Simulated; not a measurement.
# Fe2K2S4, LDA +U: a self-consistent calculation at fixed positions

Program: an electronic-structure code (development build), plane waves with its own PAW datasets. The cell matches entry 1008338 of the Crystallography Open Database, at 1.031 times its volume per atom.

## Input

Lengths are in Å, energies in eV and positions fractional. Keys for the starting density, mixing and convergence are left out.

```yaml
crystal:
  lattice:
    - [3.57796523, 5.70888495, 0.0]
    - [3.57796523, -5.70888495, 0.0]
    - [2.14649629, 0.0, -5.00816137]
  atoms:
    - { symbol: Fe, position: [0.99668, 0.00332, 0.75], spin: 4, spin_axis: [0.53106, 0.84734, 0.0] }
    - { symbol: Fe, position: [0.00332, 0.99668, 0.25], spin: 4, spin_axis: [0.53106, 0.84734, 0.0] }
    - { symbol: K, position: [0.3572, 0.6428, 0.75] }
    - { symbol: K, position: [0.6428, 0.3572, 0.25] }
    - { symbol: S, position: [0.3058, 0.0862, 0.8932] }
    - { symbol: S, position: [0.9138, 0.6942, 0.6068] }
    - { symbol: S, position: [0.6942, 0.9138, 0.1068] }
    - { symbol: S, position: [0.0862, 0.3058, 0.3932] }
kpoints:
  mp_grid: { grid: [3, 3, 4], shift: [0.0, 0.0, 0.5] }
magnetization:
  noncollinear: true
  spin_orbit: false
scf:
  occupations: { method: fermi_dirac }
hamiltonian:
  pseudopotentials: { kind: paw }
  xc: lda
  hubbard:
    projectors: all-electron-ortho-atomic
    sites: [{ species: Fe, l: d, u: 2.37, j: 0.87 }]
basis:
  ecutwfc: 420
```

## Result

- Free energy: -15314.7110 eV per cell, -1914.3389 eV per atom (its zero depends on the PAW datasets)
- Energy extrapolated to zero smearing: -15314.7078 eV per cell
- Valence electrons: 74
- k-points at the start of the run: 36 (the crystal's symmetry wasn't imposed)
- Spin: spinor wavefunctions
- Total spin moment of the cell: about (0.0, 0.0, 0.0) μB

Electrons near each atom are the smooth valence density's integral over a sphere (radii in Å: Fe 1.40, K 1.40, S 1.32). The spheres may overlap, only waves up to 11 Å⁻¹ are summed, and the values aren't ionic charges. The spin moments are the program's own, under a smooth weight round each atom that overlaps its neighbours', so an atom can show some of a neighbour's spin and they needn't add up to the total.

| Atom | Electrons | Spin moment (x, y, z), μB |
|---|---|---|
| Fe 1 | 15.82 | -1.57, -2.51, 0.00 |
| Fe 2 | 15.82 | 1.57, 2.51, 0.00 |
| K 3 | 7.80 | 0.00, 0.00, 0.00 |
| K 4 | 7.80 | 0.00, 0.00, 0.00 |
| S 5 | 5.32 | 0.00, 0.00, 0.00 |
| S 6 | 5.32 | 0.00, 0.00, 0.00 |
| S 7 | 5.32 | 0.00, 0.00, 0.00 |
| S 8 | 5.32 | 0.00, 0.00, 0.00 |

Eigenvalues of the Hubbard occupation matrices (spin and orbital together):

- Fe 1 3d: 0.20 0.26 0.38 0.41 0.43 0.94 0.96 0.97 0.97 0.99
- Fe 2 3d: 0.20 0.26 0.38 0.41 0.43 0.94 0.96 0.97 0.97 0.99

Long-wave Fourier components of the smooth valence density, as its integral over the cell times exp(-iG·r), in electrons:

| h k l | d, Å | Re | Im |
|---|---|---|---|
| 1 -1 0 | 5.709 | 29.0 | 0.00 |
| 0 1 0 | 5.699 | 24.4 | 0.00 |
| 1 0 0 | 5.699 | 24.4 | 0.00 |
| 0 1 1 | 4.626 | -4.03 | 0.00 |
| 1 0 1 | 4.626 | 4.03 | 0.00 |
| 1 -1 -1 | 3.765 | 3.91 | 0.00 |
| 1 -1 1 | 3.765 | -3.91 | 0.00 |
| 1 -2 0 | 3.294 | 31.5 | 0.00 |
| 2 -1 0 | 3.294 | 31.5 | 0.00 |
| 1 1 0 | 3.289 | 25.3 | 0.00 |
| 0 1 -1 | 3.252 | 15.1 | 0.00 |
| 1 0 -1 | 3.252 | -15.1 | 0.00 |
| 1 -2 -1 | 3.041 | 1.97 | 0.00 |
| 2 -1 1 | 3.041 | -1.97 | 0.00 |

This state isn't known to be the ground state.
